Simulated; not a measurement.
# Zr2Fe4, r2SCAN: a self-consistent calculation at fixed positions

Program: an electronic-structure code (development build), plane waves with its own PAW datasets. The cell matches entry 1523305 of the Crystallography Open Database, at 1.048 times its volume per atom.

## Input

Lengths are in Å, energies in eV and positions fractional. Keys for the starting density, mixing and convergence are left out.

```yaml
crystal:
  lattice:
    - [0.0, 3.599914, 3.599914]
    - [3.599914, 0.0, 3.599914]
    - [3.599914, 3.599914, 0.0]
  atoms:
    - { symbol: Zr, position: [0.0, 0.0, 0.0] }
    - { symbol: Zr, position: [0.25, 0.25, 0.25] }
    - { symbol: Fe, position: [0.625, 0.625, 0.625] }
    - { symbol: Fe, position: [0.125, 0.625, 0.625] }
    - { symbol: Fe, position: [0.625, 0.625, 0.125] }
    - { symbol: Fe, position: [0.625, 0.125, 0.625] }
kpoints:
  mp_grid: { grid: [4, 4, 4], shift: [0.0, 0.0, 0.0] }
magnetization:
  spin_polarized: false
scf:
  occupations: { method: fermi_dirac }
  lower_state_search: "off"
hamiltonian:
  pseudopotentials: { kind: paw }
  xc: r2scan
basis:
  ecutwfc: 500
```

## Result

- Free energy: -26331.5563 eV per cell, -4388.5927 eV per atom (its zero depends on the PAW datasets)
- Energy extrapolated to zero smearing: -26331.3737 eV per cell
- Valence electrons: 88
- k-points at the start of the run: 8
- Spin: not polarised

Electrons near each atom are the smooth valence density's integral over a sphere (radii in Å: Zr 1.40, Fe 1.40). The spheres may overlap, only waves up to 11 Å⁻¹ are summed, and the values aren't ionic charges.

| Atom | Electrons |
|---|---|
| Zr 1 | 9.95 |
| Zr 2 | 9.95 |
| Fe 3 | 15.80 |
| Fe 4 | 15.80 |
| Fe 5 | 15.80 |
| Fe 6 | 15.80 |

Long-wave Fourier components of the smooth valence density, as its integral over the cell times exp(-iG·r), in electrons:

| h k l | d, Å | Re | Im |
|---|---|---|---|
| 1 1 1 | 4.157 | -10.8 | -10.8 |
| 0 0 1 | 4.157 | -10.8 | 10.8 |
| 0 1 0 | 4.157 | -10.8 | 10.8 |
| 1 0 0 | 4.157 | -10.8 | 10.8 |
| 1 1 2 | 2.546 | 9.38 | 0.00 |
| 1 -1 0 | 2.546 | 9.38 | 0.00 |
| 0 1 -1 | 2.546 | 9.38 | 0.00 |
| 1 0 -1 | 2.546 | 9.38 | 0.00 |
| 1 2 1 | 2.546 | 9.38 | 0.00 |
| 2 1 1 | 2.546 | 9.38 | 0.00 |
| 1 -1 1 | 2.171 | 16.4 | -16.4 |
| 1 -1 -1 | 2.171 | 16.4 | 16.4 |
| 0 1 2 | 2.171 | 16.4 | 16.4 |
| 0 2 1 | 2.171 | 16.4 | 16.4 |

This state isn't known to be the ground state.
